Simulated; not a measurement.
# LiB7N8, PBE: a self-consistent calculation at fixed positions

Program: an electronic-structure code (development build), plane waves with its own PAW datasets. The cell is a crystal's, with a point defect. It was generated, and needn't be a real material.

## Input

Lengths are in Å, energies in eV and positions fractional. Keys for the starting density, mixing and convergence are left out.

```yaml
crystal:
  lattice:
    - [0.0, 3.65827938, 3.65827938]
    - [3.65827938, 0.0, 3.65827938]
    - [3.65827938, 3.65827938, 0.0]
  atoms:
    - { symbol: Li, position: [0.0, 0.0, 0.0] }
    - { symbol: B, position: [0.0, 0.0, 0.5] }
    - { symbol: B, position: [0.0, 0.5, 0.0] }
    - { symbol: B, position: [0.0, 0.5, 0.5] }
    - { symbol: B, position: [0.5, 0.0, 0.0] }
    - { symbol: B, position: [0.5, 0.0, 0.5] }
    - { symbol: B, position: [0.5, 0.5, 0.0] }
    - { symbol: B, position: [0.5, 0.5, 0.5] }
    - { symbol: "N", position: [0.133688021, 0.133688021, 0.133688021], spin: 0.5 }
    - { symbol: "N", position: [0.133688021, 0.133688021, 0.598935936], spin: 0.5 }
    - { symbol: "N", position: [0.133688021, 0.598935936, 0.133688021], spin: 0.5 }
    - { symbol: "N", position: [0.125, 0.625, 0.625] }
    - { symbol: "N", position: [0.598935936, 0.133688021, 0.133688021], spin: 0.5 }
    - { symbol: "N", position: [0.625, 0.125, 0.625] }
    - { symbol: "N", position: [0.625, 0.625, 0.125] }
    - { symbol: "N", position: [0.625, 0.625, 0.625] }
kpoints:
  mp_grid: { grid: [4, 4, 4], shift: [0.0, 0.0, 0.0] }
magnetization:
  spin_polarized: true
scf:
  occupations: { method: gaussian, width: 0.0139 }
hamiltonian:
  pseudopotentials: { kind: paw }
  xc: pbe
basis:
  ecutwfc: 420
```

## Result

- Free energy: -4380.5914 eV per cell, -273.7870 eV per atom (its zero depends on the PAW datasets)
- Energy extrapolated to zero smearing: -4380.5908 eV per cell
- Valence electrons: 64
- k-points at the start of the run: 8
- Spin: collinear
- Total spin moment of the cell: about 1.9 μB

Electrons near each atom are the smooth valence density's integral over a sphere (radii in Å: Li 1.40, B 1.15, N 1.02). The spheres may overlap, only waves up to 11 Å⁻¹ are summed, and the values aren't ionic charges. The spin moments are the program's own, from other spheres that don't overlap.

| Atom | Electrons | Spin moment, μB |
|---|---|---|
| Li 1 | 6.30 | 0.05 |
| B 2 | 4.24 | 0.00 |
| B 3 | 4.24 | 0.00 |
| B 4 | 4.24 | 0.00 |
| B 5 | 4.24 | 0.00 |
| B 6 | 4.24 | 0.00 |
| B 7 | 4.24 | 0.00 |
| B 8 | 4.12 | 0.00 |
| N 9 | 5.32 | 0.29 |
| N 10 | 5.32 | 0.29 |
| N 11 | 5.32 | 0.29 |
| N 12 | 5.42 | 0.02 |
| N 13 | 5.32 | 0.29 |
| N 14 | 5.42 | 0.02 |
| N 15 | 5.42 | 0.02 |
| N 16 | 5.42 | 0.02 |

Long-wave Fourier components of the smooth valence density, as its integral over the cell times exp(-iG·r), in electrons:

| h k l | d, Å | Re | Im |
|---|---|---|---|
| 0 1 0 | 4.224 | -0.48 | -1.00 |
| 1 0 0 | 4.224 | -0.48 | -1.00 |
| 1 1 1 | 4.224 | -0.48 | 1.00 |
| 0 0 1 | 4.224 | -0.48 | -1.00 |
| 1 1 0 | 3.658 | -1.16 | 0.00 |
| 0 1 1 | 3.658 | -1.16 | 0.00 |
| 1 0 1 | 3.658 | -1.16 | 0.00 |
| 1 -1 0 | 2.587 | 0.94 | 0.00 |
| 0 1 -1 | 2.587 | 0.94 | 0.00 |
| 1 0 -1 | 2.587 | 0.94 | 0.00 |
| 1 2 1 | 2.587 | 0.94 | 0.00 |
| 2 1 1 | 2.587 | 0.94 | 0.00 |
| 1 1 2 | 2.587 | 0.94 | 0.00 |
| 0 2 1 | 2.206 | 0.84 | 0.32 |

This state isn't known to be the ground state.
